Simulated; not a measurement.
# YbBiRe, a composed functional: a self-consistent calculation at fixed positions

Program: an electronic-structure code (development build), plane waves with its own PAW datasets. The cell is a known structure type with other elements put in, then strained and with its atoms displaced. It was generated, and needn't be a real material.

## Input

Lengths are in Å, energies in eV and positions fractional. Keys for the starting density, mixing and convergence are left out.

```yaml
crystal:
  lattice:
    - [0.015765, 3.427093, 3.345537]
    - [3.56154, -0.013515, 3.374818]
    - [3.530437, 3.425271, 0.017587]
  atoms:
    - { symbol: Yb, position: [0.267649, 0.256701, 0.243064] }
    - { symbol: Bi, position: [0.502518, 0.440089, 0.571292] }
    - { symbol: Re, position: [0.035486, 0.076333, 0.915124] }
kpoints:
  mp_grid: { grid: [5, 5, 5], shift: [0.5, 0.5, 0.0] }
magnetization:
  spin_polarized: false
scf:
  occupations: { method: fermi_dirac, width: 0.0258 }
  lower_state_search: standard
hamiltonian:
  pseudopotentials: { kind: paw }
  xc: { exchange: r2scan, correlation: pbe }
basis:
  ecutwfc: 500
```

## Result

- Free energy: -37087.3102 eV per cell, -12362.4367 eV per atom (its zero depends on the PAW datasets)
- Energy extrapolated to zero smearing: -37087.3065 eV per cell
- Valence electrons: 54
- k-points at the start of the run: 63
- Spin: not polarised

Electrons near each atom are the smooth valence density's integral over a sphere (radii in Å: Yb 1.40, Bi 1.40, Re 1.40). The spheres may overlap, only waves up to 11 Å⁻¹ are summed, and the values aren't ionic charges.

| Atom | Electrons |
|---|---|
| Yb 1 | 22.33 |
| Bi 2 | 13.00 |
| Re 3 | 13.46 |

Long-wave Fourier components of the smooth valence density, as its integral over the cell times exp(-iG·r), in electrons:

| h k l | d, Å | Re | Im |
|---|---|---|---|
| 0 1 0 | 3.998 | -0.95 | -27.6 |
| 1 1 1 | 3.978 | 2.39 | 17.9 |
| 1 0 0 | 3.953 | -1.93 | -20.9 |
| 0 0 1 | 3.951 | 0.71 | -9.01 |
| 0 1 1 | 3.538 | 0.84 | -0.18 |
| 1 0 1 | 3.433 | -0.68 | 0.03 |
| 1 1 0 | 3.351 | -2.04 | -0.20 |
| 1 -1 0 | 2.469 | 26.5 | -1.69 |
| 1 1 2 | 2.458 | 25.4 | -1.73 |
| 1 2 1 | 2.450 | 25.2 | -4.37 |
| 1 0 -1 | 2.417 | 23.8 | -4.02 |
| 0 1 -1 | 2.402 | 21.3 | -2.20 |
| 2 1 1 | 2.394 | 25.4 | -6.12 |
| 0 2 1 | 2.128 | 0.43 | 8.88 |

This state isn't known to be the ground state.
